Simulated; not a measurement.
# Sn2O2N4H8, r2SCAN: a self-consistent calculation at fixed positions

Program: an electronic-structure code (development build), plane waves with its own PAW datasets. The cell is a known structure type with other elements put in, at an estimated volume. It was generated, and needn't be a real material.

## Input

Lengths are in Å, energies in eV and positions fractional. Keys for the starting density, mixing and convergence are left out.

```yaml
crystal:
  lattice:
    - [6.157272, 0.0, 0.0]
    - [0.0, 6.157272, 0.0]
    - [0.0, 0.0, 5.172638]
  atoms:
    - { symbol: Sn, position: [0.0, 0.5, 0.32797] }
    - { symbol: Sn, position: [0.5, 0.0, 0.67203] }
    - { symbol: O, position: [0.0, 0.5, 0.59634] }
    - { symbol: O, position: [0.5, 0.0, 0.40366] }
    - { symbol: "N", position: [0.14499, 0.64499, 0.1784] }
    - { symbol: "N", position: [0.64499, 0.85501, 0.8216] }
    - { symbol: "N", position: [0.85501, 0.35501, 0.1784] }
    - { symbol: "N", position: [0.35501, 0.14499, 0.8216] }
    - { symbol: H, position: [0.2557, 0.7557, 0.2841] }
    - { symbol: H, position: [0.7557, 0.7443, 0.7159] }
    - { symbol: H, position: [0.7443, 0.2443, 0.2841] }
    - { symbol: H, position: [0.2443, 0.2557, 0.7159] }
    - { symbol: H, position: [0.1431, 0.6431, 0.9652] }
    - { symbol: H, position: [0.6431, 0.8569, 0.0348] }
    - { symbol: H, position: [0.8569, 0.3569, 0.9652] }
    - { symbol: H, position: [0.3569, 0.1431, 0.0348] }
kpoints:
  mp_grid: { grid: [3, 3, 4], shift: [0.0, 0.0, 0.5] }
magnetization:
  spin_polarized: false
scf:
  occupations: { method: fermi_dirac }
  lower_state_search: "off"
hamiltonian:
  pseudopotentials: { kind: paw }
  xc: r2scan
basis:
  ecutwfc: 500
```

## Result

- Free energy: -14830.7989 eV per cell, -926.9249 eV per atom (its zero depends on the PAW datasets)
- Energy extrapolated to zero smearing: -14830.7989 eV per cell
- Valence electrons: 68
- k-points at the start of the run: 6
- Spin: not polarised

Electrons near each atom are the smooth valence density's integral over a sphere (radii in Å: Sn 1.40, O 0.95, N 1.02, H 0.66). The spheres may overlap, only waves up to 11 Å⁻¹ are summed, and the values aren't ionic charges.

| Atom | Electrons |
|---|---|
| Sn 1 | 17.75 |
| Sn 2 | 17.75 |
| O 3 | 6.54 |
| O 4 | 6.54 |
| N 5 | 6.02 |
| N 6 | 6.02 |
| N 7 | 6.02 |
| N 8 | 6.02 |
| H 9 | 0.80 |
| H 10 | 0.80 |
| H 11 | 0.80 |
| H 12 | 0.80 |
| H 13 | 0.80 |
| H 14 | 0.80 |
| H 15 | 0.80 |
| H 16 | 0.80 |

Long-wave Fourier components of the smooth valence density, as its integral over the cell times exp(-iG·r), in electrons:

| h k l | d, Å | Re | Im |
|---|---|---|---|
| 0 0 1 | 5.173 | -9.10 | 0.00 |
| 1 1 0 | 4.354 | -39.0 | 0.00 |
| 1 -1 0 | 4.354 | -39.0 | 0.00 |
| 0 1 1 | 3.961 | 0.00 | 19.9 |
| 0 1 -1 | 3.961 | 0.00 | -19.9 |
| 1 0 1 | 3.961 | 0.00 | -19.9 |
| 1 0 -1 | 3.961 | 0.00 | 19.9 |
| 1 1 1 | 3.331 | 13.1 | -10.8 |
| 1 1 -1 | 3.331 | 13.1 | 10.8 |
| 1 -1 1 | 3.331 | 13.1 | 10.8 |
| 1 -1 -1 | 3.331 | 13.1 | -10.8 |
| 0 2 0 | 3.079 | 19.9 | 0.00 |
| 2 0 0 | 3.079 | 19.9 | 0.00 |
| 1 2 0 | 2.754 | -11.7 | 0.00 |

This state isn't known to be the ground state.
